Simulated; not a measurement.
# Au2Mg2, r2SCAN: a self-consistent calculation at fixed positions

Program: an electronic-structure code (development build), plane waves with its own PAW datasets. The cell is a known structure type with other elements put in, then strained and with its atoms displaced. It was generated, and needn't be a real material.

## Input

Lengths are in Å, energies in eV and positions fractional. Keys for the starting density, mixing and convergence are left out.

```yaml
crystal:
  lattice:
    - [4.640216, -0.063924, 0.037117]
    - [-0.07731, 5.546667, 0.005296]
    - [0.067119, 0.004217, 4.943207]
  atoms:
    - { symbol: Au, position: [0.985783, 0.186473, 0.251246] }
    - { symbol: Au, position: [0.010552, 0.820185, 0.754884] }
    - { symbol: Mg, position: [0.501737, 0.66736, 0.271091] }
    - { symbol: Mg, position: [0.488716, 0.310139, 0.770975] }
kpoints:
  mp_grid: { grid: [4, 3, 4], shift: [0.0, 0.0, 0.5] }
magnetization:
  spin_polarized: false
scf:
  occupations: { method: fermi_dirac }
  lower_state_search: "off"
hamiltonian:
  pseudopotentials: { kind: paw }
  xc: r2scan
basis:
  ecutwfc: 500
```

## Result

- Free energy: -30177.9699 eV per cell, -7544.4925 eV per atom (its zero depends on the PAW datasets)
- Energy extrapolated to zero smearing: -30177.9345 eV per cell
- Valence electrons: 58
- k-points at the start of the run: 24
- Spin: not polarised

Electrons near each atom are the smooth valence density's integral over a sphere (radii in Å: Au 1.40, Mg 1.40). The spheres may overlap, only waves up to 11 Å⁻¹ are summed, and the values aren't ionic charges.

| Atom | Electrons |
|---|---|
| Au 1 | 17.63 |
| Au 2 | 17.62 |
| Mg 3 | 8.53 |
| Mg 4 | 8.53 |

Long-wave Fourier components of the smooth valence density, as its integral over the cell times exp(-iG·r), in electrons:

| h k l | d, Å | Re | Im |
|---|---|---|---|
| 0 1 0 | 5.545 | 5.85 | -0.82 |
| 0 0 1 | 4.942 | 0.36 | 0.00 |
| 1 0 0 | 4.638 | 14.4 | -0.14 |
| 0 1 1 | 3.694 | -11.4 | 0.15 |
| 0 1 -1 | 3.686 | 11.9 | -2.82 |
| 1 -1 0 | 3.607 | 16.2 | 0.00 |
| 1 1 0 | 3.510 | 18.6 | 0.48 |
| 1 0 1 | 3.419 | 2.95 | -0.08 |
| 1 0 -1 | 3.346 | -2.30 | -0.15 |
| 1 -1 1 | 2.935 | 33.7 | -1.81 |
| 1 -1 -1 | 2.893 | -33.3 | -2.21 |
| 1 1 1 | 2.886 | -32.3 | 0.96 |
| 1 1 -1 | 2.838 | 31.8 | 3.08 |
| 0 2 0 | 2.772 | -22.8 | -0.56 |

This state isn't known to be the ground state.
